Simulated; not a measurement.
# Tl3Pd3Gd3, PBE: a self-consistent calculation at fixed positions

Program: an electronic-structure code (development build), plane waves with its own PAW datasets. The cell is strained, with displaced atoms. It was generated, and needn't be a real material.

## Input

Lengths are in Å, energies in eV and positions fractional. Keys for the starting density, mixing and convergence are left out.

```yaml
crystal:
  lattice:
    - [3.918783, 6.733335, -0.135632]
    - [-3.718865, 6.617912, -0.013044]
    - [-0.060094, -0.042079, 3.704945]
  atoms:
    - { symbol: Tl, position: [0.227298, 0.766991, 0.047274] }
    - { symbol: Tl, position: [0.728025, 0.039955, 0.985886] }
    - { symbol: Tl, position: [0.982472, 0.247237, 0.982892] }
    - { symbol: Pd, position: [0.954419, 0.021178, 0.439682] }
    - { symbol: Pd, position: [0.378178, 0.347826, 0.982729] }
    - { symbol: Pd, position: [0.671802, 0.654141, 0.016232] }
    - { symbol: Gd, position: [0.620344, 0.382298, 0.580996] }
    - { symbol: Gd, position: [0.468741, 0.981805, 0.551563] }
    - { symbol: Gd, position: [0.001672, 0.594619, 0.528145] }
kpoints:
  mp_grid: { grid: [3, 3, 5], shift: [0.5, 0.0, 0.0] }
magnetization:
  spin_polarized: false
scf:
  occupations: { method: fermi_dirac }
  lower_state_search: "off"
hamiltonian:
  pseudopotentials: { kind: paw }
  xc: pbe
basis:
  ecutwfc: 420
```

## Result

- Free energy: -83227.7971 eV per cell, -9247.5330 eV per atom (its zero depends on the PAW datasets)
- Energy extrapolated to zero smearing: -83226.5443 eV per cell
- Valence electrons: 147
- k-points at the start of the run: 23
- Spin: not polarised

Electrons near each atom are the smooth valence density's integral over a sphere (radii in Å: Tl 1.40, Pd 1.40, Gd 1.40). The spheres may overlap, only waves up to 11 Å⁻¹ are summed, and the values aren't ionic charges.

| Atom | Electrons |
|---|---|
| Tl 1 | 11.48 |
| Tl 2 | 11.92 |
| Tl 3 | 11.59 |
| Pd 4 | 17.87 |
| Pd 5 | 17.51 |
| Pd 6 | 17.41 |
| Gd 7 | 16.21 |
| Gd 8 | 15.98 |
| Gd 9 | 15.88 |

Long-wave Fourier components of the smooth valence density, as its integral over the cell times exp(-iG·r), in electrons:

| h k l | d, Å | Re | Im |
|---|---|---|---|
| 1 0 0 | 6.711 | -3.83 | 16.6 |
| 1 1 0 | 6.672 | 7.92 | 8.47 |
| 0 1 0 | 6.542 | 0.71 | -4.91 |
| 2 1 0 | 3.893 | 23.7 | 2.67 |
| 1 -1 0 | 3.816 | 4.96 | -4.58 |
| 1 2 0 | 3.795 | 18.2 | -13.9 |
| 0 0 1 | 3.703 | 4.50 | 6.48 |
| 2 0 0 | 3.356 | 19.6 | -1.01 |
| 2 2 0 | 3.336 | 10.3 | 6.27 |
| 1 0 -1 | 3.297 | -9.24 | 5.62 |
| 0 2 0 | 3.271 | 11.2 | -2.09 |
| 1 1 -1 | 3.268 | 0.93 | 2.60 |
| 0 1 1 | 3.246 | -4.67 | -7.66 |
| 1 1 1 | 3.208 | -2.11 | -8.83 |

This state isn't known to be the ground state.
